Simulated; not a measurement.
# Ag2La2Sb4, a composed functional: a self-consistent calculation at fixed positions

Program: an electronic-structure code (development build), plane waves with its own PAW datasets. The cell is strained, with displaced atoms. It was generated, and needn't be a real material.

## Input

Lengths are in Å, energies in eV and positions fractional. Keys for the starting density, mixing and convergence are left out.

```yaml
crystal:
  lattice:
    - [4.283193, -0.005205, 0.011083]
    - [-0.005205, 4.302303, -0.037304]
    - [0.027426, -0.092314, 10.517293]
  atoms:
    - { symbol: Ag, position: [0.747825, 0.247625, 0.004993] }
    - { symbol: Ag, position: [0.248233, 0.744451, 0.003368] }
    - { symbol: La, position: [0.263537, 0.252392, 0.765638] }
    - { symbol: La, position: [0.744801, 0.749421, 0.237126] }
    - { symbol: Sb, position: [0.237635, 0.260433, 0.324497] }
    - { symbol: Sb, position: [0.750868, 0.746048, 0.673466] }
    - { symbol: Sb, position: [0.744182, 0.251358, 0.495674] }
    - { symbol: Sb, position: [0.243664, 0.749473, 0.49718] }
kpoints:
  mp_grid: { grid: [3, 3, 1], shift: [0, 0, 0] }
magnetization:
  spin_polarized: false
scf:
  occupations: { method: fermi_dirac }
hamiltonian:
  pseudopotentials: { kind: paw }
  xc:
    exchange: pbe
    correlation: pbe
    exx: { coeff: 0.249, omega: 0.328 }
basis:
  ecutwfc: 420
```

## Result

The hybrid ran on the mesh above. Its free energy and density were then corrected to a 4×4×2 mesh, by adding the change that a PBE run showed between the two meshes.

- Free energy: -53650.0751 eV per cell, -6706.2594 eV per atom (its zero depends on the PAW datasets)
- Valence electrons: 120
- k-points at the start of the run: 5
- Spin: not polarised

Electrons near each atom are the smooth valence density's integral over a sphere (radii in Å: Ag 1.40, La 1.40, Sb 1.40). The spheres may overlap, only waves up to 11 Å⁻¹ are summed, and the values aren't ionic charges.

| Atom | Electrons |
|---|---|
| Ag 1 | 18.02 |
| Ag 2 | 18.02 |
| La 3 | 8.23 |
| La 4 | 8.26 |
| Sb 5 | 13.42 |
| Sb 6 | 13.39 |
| Sb 7 | 13.36 |
| Sb 8 | 13.36 |

Long-wave Fourier components of the smooth valence density, as its integral over the cell times exp(-iG·r), in electrons:

| h k l | d, Å | Re | Im |
|---|---|---|---|
| 0 0 1 | 10.516 | -3.00 | -1.70 |
| 0 0 2 | 5.258 | 28.1 | -0.56 |
| 0 1 0 | 4.302 | -1.59 | 0.04 |
| 1 0 0 | 4.283 | 0.18 | 0.09 |
| 0 1 -1 | 4.006 | 8.08 | -0.58 |
| 1 0 1 | 3.974 | -7.93 | -1.25 |
| 1 0 -1 | 3.960 | 6.86 | 0.76 |
| 0 1 1 | 3.957 | -7.60 | 0.09 |
| 0 0 3 | 3.505 | 25.3 | -3.11 |
| 0 1 -2 | 3.358 | -16.9 | 0.49 |
| 1 0 2 | 3.329 | 17.3 | 0.62 |
| 1 0 -2 | 3.312 | -17.1 | -0.40 |
| 0 1 2 | 3.301 | 17.2 | -0.15 |
| 1 -1 0 | 3.039 | -17.5 | 0.43 |

This state isn't known to be the ground state.
